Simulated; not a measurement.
# InO, a composed functional: a self-consistent calculation at fixed positions

Program: an electronic-structure code (development build), plane waves with its own PAW datasets. The cell is a known structure type with other elements put in, then strained and with its atoms displaced. It was generated, and needn't be a real material.

## Input

Lengths are in Å, energies in eV and positions fractional. Keys for the starting density, mixing and convergence are left out.

```yaml
crystal:
  lattice:
    - [0.003113, 2.388963, 2.400821]
    - [2.389021, -0.003775, 2.407709]
    - [2.387737, 2.394566, -0.00249]
  atoms:
    - { symbol: In, position: [0.992204, 0.988866, 0.968926] }
    - { symbol: O, position: [0.498673, 0.474436, 0.443457] }
kpoints:
  mp_grid: { grid: [4, 4, 4], shift: [0, 0, 0] }
magnetization:
  spin_polarized: false
scf:
  occupations: { method: fermi_dirac, width: 0.057 }
hamiltonian:
  pseudopotentials: { kind: paw }
  xc: { preset: r2scan0, exx: 0.248 }
basis:
  ecutwfc: 500
```

## Result

The hybrid ran on the mesh above. Its free energy and density were then corrected to a 6×6×6 mesh, by adding the change that an r2SCAN run showed between the two meshes.

- Free energy: -6178.6509 eV per cell, -3089.3255 eV per atom (its zero depends on the PAW datasets)
- Valence electrons: 19
- k-points at the start of the run: 36
- Spin: not polarised

Electrons near each atom are the smooth valence density's integral over a sphere (radii in Å: In 1.40, O 0.95). The spheres may overlap, only waves up to 11 Å⁻¹ are summed, and the values aren't ionic charges.

| Atom | Electrons |
|---|---|
| In 1 | 11.36 |
| O 2 | 5.65 |

Long-wave Fourier components of the smooth valence density, as its integral over the cell times exp(-iG·r), in electrons:

| h k l | d, Å | Re | Im |
|---|---|---|---|
| 0 1 0 | 2.770 | 2.80 | -0.19 |
| 0 0 1 | 2.768 | 2.89 | -0.11 |
| 1 1 1 | 2.765 | 2.97 | 0.04 |
| 1 0 0 | 2.760 | 2.73 | 0.30 |
| 1 1 0 | 2.405 | 9.79 | 1.36 |
| 1 0 1 | 2.394 | 9.37 | 2.80 |
| 0 1 1 | 2.387 | 9.07 | 3.44 |
| 0 1 -1 | 1.700 | 5.93 | -0.91 |
| 1 2 1 | 1.696 | 5.18 | 2.82 |
| 2 1 1 | 1.693 | 5.40 | 2.46 |
| 1 0 -1 | 1.693 | 5.76 | -1.30 |
| 1 1 2 | 1.691 | 4.66 | 3.55 |
| 1 -1 0 | 1.690 | 5.91 | -0.42 |
| 1 2 0 | 1.451 | 1.12 | -0.02 |

This state isn't known to be the ground state.
